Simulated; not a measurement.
# K2La2Ti2O8, PBE: a self-consistent calculation at fixed positions

Program: an electronic-structure code (development build), plane waves with its own PAW datasets. The cell is strained, with displaced atoms. It was generated, and needn't be a real material.

## Input

Lengths are in Å, energies in eV and positions fractional. Keys for the starting density, mixing and convergence are left out.

```yaml
crystal:
  lattice:
    - [3.771681, -0.004847, -0.001745]
    - [-0.004847, 3.773116, 0.004215]
    - [-0.006117, 0.014778, 13.242754]
  atoms:
    - { symbol: K, position: [0.25757, 0.250098, 0.597845] }
    - { symbol: K, position: [0.758777, 0.747323, 0.405462] }
    - { symbol: La, position: [0.263022, 0.250235, 0.896287] }
    - { symbol: La, position: [0.743535, 0.75725, 0.103352] }
    - { symbol: Ti, position: [0.740068, 0.753356, 0.740879] }
    - { symbol: Ti, position: [0.239459, 0.242758, 0.258403] }
    - { symbol: O, position: [0.73635, 0.243947, 0.770195] }
    - { symbol: O, position: [0.26132, 0.748881, 0.775607] }
    - { symbol: O, position: [0.248914, 0.748541, 0.224604] }
    - { symbol: O, position: [0.744392, 0.253121, 0.228358] }
    - { symbol: O, position: [0.250289, 0.238965, 0.389355] }
    - { symbol: O, position: [0.753884, 0.761673, 0.608395] }
    - { symbol: O, position: [0.246012, 0.258108, 0.071271] }
    - { symbol: O, position: [0.746685, 0.759681, 0.930327] }
kpoints:
  mp_grid: { grid: [5, 5, 2], shift: [0.5, 0.5, 0.5] }
magnetization:
  spin_polarized: false
scf:
  occupations: { method: fermi_dirac }
  lower_state_search: "off"
hamiltonian:
  pseudopotentials: { kind: paw }
  xc: pbe
basis:
  ecutwfc: 420
```

## Result

- Free energy: -25136.0590 eV per cell, -1795.4328 eV per atom (its zero depends on the PAW datasets)
- Energy extrapolated to zero smearing: -25136.0590 eV per cell
- Valence electrons: 112
- k-points at the start of the run: 25
- Spin: not polarised

Electrons near each atom are the smooth valence density's integral over a sphere (radii in Å: K 1.40, La 1.40, Ti 1.40, O 0.95). The spheres may overlap, only waves up to 11 Å⁻¹ are summed, and the values aren't ionic charges.

| Atom | Electrons |
|---|---|
| K 1 | 7.93 |
| K 2 | 7.92 |
| La 3 | 8.31 |
| La 4 | 8.32 |
| Ti 5 | 12.44 |
| Ti 6 | 12.47 |
| O 7 | 5.80 |
| O 8 | 5.80 |
| O 9 | 5.79 |
| O 10 | 5.79 |
| O 11 | 5.72 |
| O 12 | 5.71 |
| O 13 | 5.66 |
| O 14 | 5.66 |

Long-wave Fourier components of the smooth valence density, as its integral over the cell times exp(-iG·r), in electrons:

| h k l | d, Å | Re | Im |
|---|---|---|---|
| 0 0 1 | 13.243 | 5.93 | 0.04 |
| 0 0 2 | 6.621 | -23.2 | -0.33 |
| 0 0 3 | 4.414 | -0.04 | -0.07 |
| 0 1 0 | 3.773 | 1.51 | 0.00 |
| 1 0 0 | 3.772 | -1.42 | 0.01 |
| 0 1 1 | 3.631 | -14.1 | 0.42 |
| 1 0 -1 | 3.628 | 13.1 | 1.79 |
| 0 1 -1 | 3.627 | 13.6 | -0.08 |
| 1 0 1 | 3.627 | -14.6 | -2.60 |
| 0 0 4 | 3.311 | 3.73 | 0.36 |
| 0 1 2 | 3.281 | 2.04 | 0.80 |
| 1 0 -2 | 3.279 | -1.84 | 0.32 |
| 1 0 2 | 3.276 | 3.31 | 0.26 |
| 0 1 -2 | 3.275 | -2.71 | 0.40 |

This state isn't known to be the ground state.
